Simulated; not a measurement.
# Fe8Yb4, PBE: a self-consistent calculation at fixed positions

Program: an electronic-structure code (development build), plane waves with its own PAW datasets. The cell matches entry 1523366 of the Crystallography Open Database, at 0.978 times its volume per atom.

## Input

Lengths are in Å, energies in eV and positions fractional. Keys for the starting density, mixing and convergence are left out.

```yaml
crystal:
  lattice:
    - [0.0, 3.59308254, 3.59308254]
    - [3.59308254, 0.0, 3.59308254]
    - [7.18616508, 7.18616508, 0.0]
  atoms:
    - { symbol: Fe, position: [0.625, 0.625, 0.3125] }
    - { symbol: Fe, position: [0.625, 0.625, 0.8125] }
    - { symbol: Fe, position: [0.125, 0.625, 0.3125] }
    - { symbol: Fe, position: [0.125, 0.625, 0.8125] }
    - { symbol: Fe, position: [0.625, 0.625, 0.0625] }
    - { symbol: Fe, position: [0.625, 0.625, 0.5625] }
    - { symbol: Fe, position: [0.625, 0.125, 0.3125] }
    - { symbol: Fe, position: [0.625, 0.125, 0.8125] }
    - { symbol: Yb, position: [0.0, 0.0, 0.0] }
    - { symbol: Yb, position: [0.0, 0.0, 0.5] }
    - { symbol: Yb, position: [0.25, 0.25, 0.125] }
    - { symbol: Yb, position: [0.25, 0.25, 0.625] }
kpoints:
  mp_grid: { grid: [4, 4, 2], shift: [0.0, 0.0, 0.5] }
magnetization:
  spin_polarized: true
scf:
  occupations: { method: fermi_dirac, width: 0.0163 }
hamiltonian:
  pseudopotentials: { kind: paw }
  xc: pbe
basis:
  ecutwfc: 420
```

## Result

- Free energy: -91022.8445 eV per cell, -7585.2370 eV per atom (its zero depends on the PAW datasets)
- Energy extrapolated to zero smearing: -91022.8301 eV per cell
- Valence electrons: 224
- k-points at the start of the run: 16 (the crystal's symmetry wasn't imposed)
- Spin: collinear

Electrons near each atom are the smooth valence density's integral over a sphere (radii in Å: Fe 1.40, Yb 1.40). The spheres may overlap, only waves up to 11 Å⁻¹ are summed, and the values aren't ionic charges. The spin moments are the program's own, from other spheres that don't overlap.

| Atom | Electrons | Spin moment, μB |
|---|---|---|
| Fe 1 | 15.80 | 1.87 |
| Fe 2 | 15.80 | 1.87 |
| Fe 3 | 15.80 | 1.87 |
| Fe 4 | 15.80 | 1.87 |
| Fe 5 | 15.80 | 1.63 |
| Fe 6 | 15.80 | 1.63 |
| Fe 7 | 15.80 | 1.87 |
| Fe 8 | 15.80 | 1.87 |
| Yb 9 | 22.26 | 0.12 |
| Yb 10 | 22.26 | 0.12 |
| Yb 11 | 22.26 | 0.12 |
| Yb 12 | 22.26 | 0.12 |

Long-wave Fourier components of the smooth valence density, as its integral over the cell times exp(-iG·r), in electrons:

| h k l | d, Å | Re | Im |
|---|---|---|---|
| 0 0 2 | 4.149 | 0.89 | -0.89 |
| 0 1 0 | 4.149 | 0.90 | -0.90 |
| 1 1 2 | 4.149 | 0.90 | 0.90 |
| 1 0 0 | 4.149 | 0.90 | -0.90 |
| 0 1 -2 | 2.541 | 58.7 | 0.00 |
| 1 1 4 | 2.541 | 58.7 | 0.00 |
| 1 -1 0 | 2.541 | 58.7 | 0.00 |
| 1 0 -2 | 2.541 | 58.7 | 0.00 |
| 1 2 2 | 2.541 | 58.7 | 0.00 |
| 2 1 2 | 2.541 | 58.7 | 0.00 |
| 0 2 2 | 2.167 | 51.2 | 51.2 |
| 1 2 4 | 2.167 | 51.2 | -51.2 |
| 1 -1 2 | 2.167 | 51.2 | -51.2 |
| 2 0 2 | 2.167 | 51.2 | 51.2 |

This state isn't known to be the ground state.
